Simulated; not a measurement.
# Co2O2, PBE with spin-orbit coupling: a self-consistent calculation at fixed positions

Program: an electronic-structure code (development build), plane waves with its own PAW datasets. The cell is a known structure type with other elements put in, at an estimated volume. It was generated, and needn't be a real material.

## Input

Lengths are in Å, energies in eV and positions fractional. Keys for the starting density, mixing and convergence are left out.

```yaml
crystal:
  lattice:
    - [1.949638, 3.899276, 1.949638]
    - [1.949638, 0.0, 1.949638]
    - [-1.949638, 0.0, 1.949638]
  atoms:
    - { symbol: Co, position: [0.0, 0.0, 0.0], spin: 3, spin_axis: [-0.70711, 0.0, 0.70711] }
    - { symbol: Co, position: [0.5, 0.0, 0.5], spin: -3, spin_axis: [-0.70711, 0.0, 0.70711] }
    - { symbol: O, position: [0.0, 0.5, 0.5] }
    - { symbol: O, position: [0.5, 0.5, 0.0] }
kpoints:
  mp_grid: { grid: [5, 8, 6], shift: [0.0, 0.5, 0.0] }
magnetization:
  noncollinear: true
  spin_orbit: true
scf:
  occupations: { method: fermi_dirac }
hamiltonian:
  pseudopotentials: { kind: paw_fr }
  xc: pbe
basis:
  ecutwfc: 420
```

## Result

- Free energy: -11383.5372 eV per cell, -2845.8843 eV per atom (its zero depends on the PAW datasets)
- Energy extrapolated to zero smearing: -11383.4830 eV per cell
- Valence electrons: 46
- k-points at the start of the run: 80
- Spin: spinor wavefunctions
- Total spin moment of the cell: about (0.0, 0.0, 0.0) μB

Electrons near each atom are the smooth valence density's integral over a sphere (radii in Å: Co 1.39, O 0.95). The spheres may overlap, only waves up to 11 Å⁻¹ are summed, and the values aren't ionic charges. The spin moments are the program's own, under a smooth weight round each atom that overlaps its neighbours', so an atom can show some of a neighbour's spin and they needn't add up to the total.

| Atom | Electrons | Spin moment (x, y, z), μB |
|---|---|---|
| Co 1 | 17.86 | -0.72, 0.00, 0.72 |
| Co 2 | 17.86 | 0.72, 0.00, -0.72 |
| O 3 | 5.86 | -0.08, 0.00, 0.08 |
| O 4 | 5.86 | 0.08, 0.00, -0.08 |

Long-wave Fourier components of the smooth valence density, as its integral over the cell times exp(-iG·r), in electrons:

| h k l | d, Å | Re | Im |
|---|---|---|---|
| 0 1 0 | 2.251 | 14.2 | 0.00 |
| 1 0 1 | 2.251 | 14.2 | 0.00 |
| 1 0 -1 | 2.251 | 14.2 | 0.00 |
| 2 1 0 | 2.251 | 14.2 | 0.00 |
| 1 1 1 | 1.950 | 24.6 | 0.00 |
| 1 1 -1 | 1.950 | 24.6 | 0.00 |
| 2 0 0 | 1.950 | 24.6 | 0.00 |
| 0 0 2 | 1.379 | 15.7 | 0.00 |
| 1 -1 1 | 1.379 | 15.7 | 0.00 |
| 1 -1 -1 | 1.379 | 15.7 | 0.00 |
| 2 2 0 | 1.379 | 15.7 | 0.00 |
| 3 1 -1 | 1.379 | 15.7 | 0.00 |
| 3 1 1 | 1.379 | 15.7 | 0.00 |
| 3 2 -1 | 1.176 | 7.92 | 0.00 |

This state isn't known to be the ground state.
